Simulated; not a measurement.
# Ba2CaHO6, PBEsol: a self-consistent calculation at fixed positions

Program: an electronic-structure code (development build), plane waves with its own PAW datasets. The cell is a known structure type with other elements put in, at an estimated volume. It was generated, and needn't be a real material.

## Input

Lengths are in Å, energies in eV and positions fractional. Keys for the starting density, mixing and convergence are left out.

```yaml
crystal:
  lattice:
    - [0.0, 5.841431, 0.0]
    - [5.841431, 0.0, 0.0]
    - [2.920716, 2.920716, -4.132852]
  atoms:
    - { symbol: Ba, position: [0.75, 0.25, 0.5] }
    - { symbol: Ba, position: [0.25, 0.75, 0.5] }
    - { symbol: Ca, position: [0.0, 0.0, 0.0] }
    - { symbol: H, position: [0.5, 0.5, 0.0] }
    - { symbol: O, position: [0.2733, 0.2733, 0.4534] }
    - { symbol: O, position: [0.7267, 0.7267, 0.5466] }
    - { symbol: O, position: [0.2793, 0.26188, 0.0] }
    - { symbol: O, position: [0.26188, 0.7207, 0.0] }
    - { symbol: O, position: [0.7207, 0.73812, 0.0] }
    - { symbol: O, position: [0.73812, 0.2793, 0.0] }
kpoints:
  mp_grid: { grid: [4, 4, 4], shift: [0.0, 0.0, 0.0] }
magnetization:
  spin_polarized: false
scf:
  occupations: { method: fermi_dirac }
  lower_state_search: "off"
hamiltonian:
  pseudopotentials: { kind: paw }
  xc: pbesol
basis:
  ecutwfc: 420
```

## Result

- Free energy: -16894.9078 eV per cell, -1689.4908 eV per atom (its zero depends on the PAW datasets)
- Energy extrapolated to zero smearing: -16894.6584 eV per cell
- Valence electrons: 67
- k-points at the start of the run: 14
- Spin: not polarised

Electrons near each atom are the smooth valence density's integral over a sphere (radii in Å: Ba 1.40, Ca 1.40, H 0.66, O 0.95). The spheres may overlap, only waves up to 11 Å⁻¹ are summed, and the values aren't ionic charges.

| Atom | Electrons |
|---|---|
| Ba 1 | 7.35 |
| Ba 2 | 7.35 |
| Ca 3 | 8.97 |
| H 4 | 0.31 |
| O 5 | 5.38 |
| O 6 | 5.38 |
| O 7 | 5.38 |
| O 8 | 5.38 |
| O 9 | 5.38 |
| O 10 | 5.38 |

Long-wave Fourier components of the smooth valence density, as its integral over the cell times exp(-iG·r), in electrons:

| h k l | d, Å | Re | Im |
|---|---|---|---|
| 0 1 1 | 4.770 | 2.57 | 0.00 |
| 1 0 1 | 4.770 | 2.57 | 0.00 |
| 0 1 0 | 4.770 | 2.57 | 0.00 |
| 1 0 0 | 4.770 | 2.57 | 0.00 |
| 0 0 1 | 4.133 | 7.65 | 0.00 |
| 1 1 1 | 4.130 | 7.48 | 0.00 |
| 1 -1 0 | 4.130 | 7.48 | 0.00 |
| 1 1 2 | 2.921 | 4.41 | 0.00 |
| 1 -1 1 | 2.921 | 4.41 | 0.00 |
| 1 -1 -1 | 2.921 | 4.41 | 0.00 |
| 1 1 0 | 2.921 | 4.41 | 0.00 |
| 0 2 1 | 2.921 | 4.48 | 0.00 |
| 2 0 1 | 2.921 | 4.48 | 0.00 |
| 0 1 2 | 2.492 | 5.74 | 0.00 |

This state isn't known to be the ground state.
